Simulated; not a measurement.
# Si2Fe4V2, a composed functional: a self-consistent calculation at fixed positions

Program: an electronic-structure code (development build), plane waves with its own PAW datasets. The cell is strained, with displaced atoms. It was generated, and needn't be a real material.

## Input

Lengths are in Å, energies in eV and positions fractional. Keys for the starting density, mixing and convergence are left out.

```yaml
crystal:
  lattice:
    - [-2.847111, 5.664341, 2.828652]
    - [2.829299, -0.001948, 2.814736]
    - [2.825957, 2.820896, 0.001394]
  atoms:
    - { symbol: Si, position: [0.215383, 0.719406, 0.491619] }
    - { symbol: Si, position: [0.754648, 0.241352, 0.50534] }
    - { symbol: Fe, position: [0.128217, 0.376134, 0.206772] }
    - { symbol: Fe, position: [0.633072, 0.857532, 0.216162] }
    - { symbol: Fe, position: [0.363243, 0.102472, 0.788151] }
    - { symbol: Fe, position: [0.872465, 0.611106, 0.744641] }
    - { symbol: V, position: [0.002024, 0.982315, 0.006673] }
    - { symbol: V, position: [0.511701, 0.470214, 0.99006] }
kpoints:
  mp_grid: { grid: [3, 5, 6], shift: [0.5, 0.0, 0.0] }
magnetization:
  spin_polarized: false
scf:
  occupations: { method: fermi_dirac }
  lower_state_search: "off"
hamiltonian:
  pseudopotentials: { kind: paw }
  xc: { exchange: r2scan, correlation: pbesol }
basis:
  ecutwfc: 500
```

## Result

- Free energy: -25084.3845 eV per cell, -3135.5481 eV per atom (its zero depends on the PAW datasets)
- Energy extrapolated to zero smearing: -25084.2320 eV per cell
- Valence electrons: 98
- k-points at the start of the run: 46
- Spin: not polarised

Electrons near each atom are the smooth valence density's integral over a sphere (radii in Å: Si 1.40, Fe 1.40, V 1.40). The spheres may overlap, only waves up to 11 Å⁻¹ are summed, and the values aren't ionic charges.

| Atom | Electrons |
|---|---|
| Si 1 | 4.08 |
| Si 2 | 4.00 |
| Fe 3 | 16.45 |
| Fe 4 | 16.31 |
| Fe 5 | 16.26 |
| Fe 6 | 16.52 |
| V 7 | 12.83 |
| V 8 | 12.64 |

Long-wave Fourier components of the smooth valence density, as the integral over the cell of the density times exp(-iG·r), in electrons:

| h k l | d, Å | Re | Im |
|---|---|---|---|
| 1 0 0 | 6.545 | 1.76 | 0.50 |
| 0 1 1 | 3.409 | 2.91 | -2.86 |
| 1 0 1 | 3.403 | -1.60 | -2.84 |
| 0 1 0 | 3.397 | -0.76 | 0.80 |
| 2 0 0 | 3.273 | 11.1 | -2.13 |
| 1 -1 0 | 3.262 | 15.0 | -3.42 |
| 1 1 1 | 3.259 | 10.1 | 0.74 |
| 0 0 1 | 3.257 | 23.3 | 0.52 |
| 1 -1 -1 | 2.832 | -25.7 | 3.20 |
| 2 0 1 | 2.827 | -26.5 | -4.37 |
| 1 1 0 | 2.817 | -26.5 | -1.77 |
| 2 -1 0 | 2.599 | -1.52 | 2.44 |
| 1 0 -1 | 2.592 | -1.97 | -1.85 |
| 2 1 1 | 2.591 | 0.24 | 0.25 |

This state isn't known to be the ground state. Spin polarisation was switched off, and a magnetic state may lie much lower.
